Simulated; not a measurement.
# SnAg2S4Ba, r2SCAN: a self-consistent calculation at fixed positions

Program: an electronic-structure code (development build), plane waves with its own PAW datasets. The cell is a known structure type with other elements put in, at an estimated volume. It was generated, and needn't be a real material.

## Input

Lengths are in Å, energies in eV and positions fractional. Keys for the starting density, mixing and convergence are left out.

```yaml
crystal:
  lattice:
    - [-3.520956, 3.520956, 4.134081]
    - [3.520956, -3.520956, 4.134081]
    - [3.520956, 3.520956, -4.134081]
  atoms:
    - { symbol: Sn, position: [0.5, 0.5, 0.0] }
    - { symbol: Ag, position: [0.75, 0.25, 0.5] }
    - { symbol: Ag, position: [0.25, 0.75, 0.5] }
    - { symbol: S, position: [0.5323, 0.5323, 0.3766] }
    - { symbol: S, position: [0.4677, 0.8443, 0.0] }
    - { symbol: S, position: [0.1557, 0.1557, 0.6234] }
    - { symbol: S, position: [0.8443, 0.4677, 0.0] }
    - { symbol: Ba, position: [0.0, 0.0, 0.0] }
kpoints:
  mp_grid: { grid: [4, 4, 4], shift: [0.0, 0.0, 0.0] }
magnetization:
  spin_polarized: false
scf:
  occupations: { method: cold, width: 0.0225 }
  lower_state_search: "off"
hamiltonian:
  pseudopotentials: { kind: paw }
  xc: r2scan
basis:
  ecutwfc: 500
```

## Result

- Free energy: -30841.0684 eV per cell, -3855.1335 eV per atom (its zero depends on the PAW datasets)
- Energy extrapolated to zero smearing: -30841.0684 eV per cell
- Valence electrons: 86
- k-points at the start of the run: 13
- Spin: not polarised

Electrons near each atom are the smooth valence density's integral over a sphere (radii in Å: Sn 1.40, Ag 1.40, S 1.32, Ba 1.40). The spheres may overlap, only waves up to 11 Å⁻¹ are summed, and the values aren't ionic charges.

| Atom | Electrons |
|---|---|
| Sn 1 | 12.73 |
| Ag 2 | 17.93 |
| Ag 3 | 17.93 |
| S 4 | 5.44 |
| S 5 | 5.44 |
| S 6 | 5.44 |
| S 7 | 5.44 |
| Ba 8 | 7.28 |

Long-wave Fourier components of the smooth valence density, as the integral over the cell of the density times exp(-iG·r), in electrons:

| h k l | d, Å | Re | Im |
|---|---|---|---|
| 0 1 0 | 5.361 | -8.63 | 0.00 |
| 0 1 -1 | 5.361 | -8.63 | 0.00 |
| 1 0 0 | 5.361 | -8.63 | 0.00 |
| 1 0 -1 | 5.361 | -8.63 | 0.00 |
| 0 0 1 | 4.979 | -12.4 | 0.00 |
| 1 -1 0 | 4.979 | -12.4 | 0.00 |
| 1 1 -1 | 4.134 | -20.9 | 0.00 |
| 1 -1 1 | 3.521 | 31.9 | 0.00 |
| 1 -1 -1 | 3.521 | 31.9 | 0.00 |
| 0 2 -1 | 3.181 | 37.9 | 9.31 |
| 1 1 0 | 3.181 | 37.9 | -9.31 |
| 1 1 -2 | 3.181 | 37.9 | -9.31 |
| 2 0 -1 | 3.181 | 37.9 | 9.31 |
| 2 -1 -1 | 2.943 | -3.11 | -5.65 |

This state isn't known to be the ground state.
